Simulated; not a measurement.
# Rh2Hf2, PBE with spin-orbit coupling: a self-consistent calculation at fixed positions

Program: an electronic-structure code (development build), plane waves with its own PAW datasets. The cell is strained, with displaced atoms. It was generated, and needn't be a real material.

## Input

Lengths are in Å, energies in eV and positions fractional. Keys for the starting density, mixing and convergence are left out.

```yaml
crystal:
  lattice:
    - [6.426652, 0.018917, -0.088581]
    - [0.009459, 3.371632, 0.033647]
    - [-0.04429, 0.033647, 3.235988]
  atoms:
    - { symbol: Rh, position: [0.255987, 0.488187, 0.483789] }
    - { symbol: Rh, position: [0.72531, 0.48405, 0.434041] }
    - { symbol: Hf, position: [0.028507, 0.970425, 0.106829] }
    - { symbol: Hf, position: [0.507036, 0.976508, 0.027396] }
kpoints:
  mp_grid: { grid: [3, 5, 6], shift: [0.0, 0.0, 0.5] }
magnetization:
  noncollinear: true
  spin_orbit: true
scf:
  occupations: { method: gaussian, width: 0.0335 }
hamiltonian:
  pseudopotentials: { kind: paw_fr }
  xc: pbe
basis:
  ecutwfc: 420
```

## Result

- Free energy: -44291.7866 eV per cell, -11072.9467 eV per atom (its zero depends on the PAW datasets)
- Energy extrapolated to zero smearing: -44291.7848 eV per cell
- Valence electrons: 86
- k-points at the start of the run: 45
- Spin: spinor wavefunctions, with every site's spin moment under 0.01 μB

Electrons near each atom are the smooth valence density's integral over a sphere (radii in Å: Rh 1.40, Hf 1.40). The spheres may overlap, only waves up to 11 Å⁻¹ are summed, and the values aren't ionic charges.

| Atom | Electrons |
|---|---|
| Rh 1 | 16.55 |
| Rh 2 | 16.45 |
| Hf 3 | 24.13 |
| Hf 4 | 24.20 |

Long-wave Fourier components of the smooth valence density, as its integral over the cell times exp(-iG·r), in electrons:

| h k l | d, Å | Re | Im |
|---|---|---|---|
| 1 0 0 | 6.425 | -3.29 | -3.31 |
| 0 1 0 | 3.371 | 13.4 | 4.17 |
| 0 0 1 | 3.235 | 10.4 | -20.4 |
| 2 0 0 | 3.212 | 12.9 | -10.7 |
| 1 1 0 | 2.993 | 2.38 | -1.37 |
| 1 -1 0 | 2.978 | 0.92 | -2.94 |
| 1 0 -1 | 2.922 | -3.16 | 6.14 |
| 1 0 1 | 2.858 | -0.47 | -7.37 |
| 0 1 1 | 2.358 | 42.6 | -1.48 |
| 2 1 0 | 2.333 | 44.0 | 1.67 |
| 2 -1 0 | 2.318 | 41.9 | -10.1 |
| 2 0 -1 | 2.311 | 43.7 | 3.25 |
| 0 1 -1 | 2.310 | 38.5 | 12.3 |
| 2 0 1 | 2.248 | 34.0 | -9.85 |

This state isn't known to be the ground state.
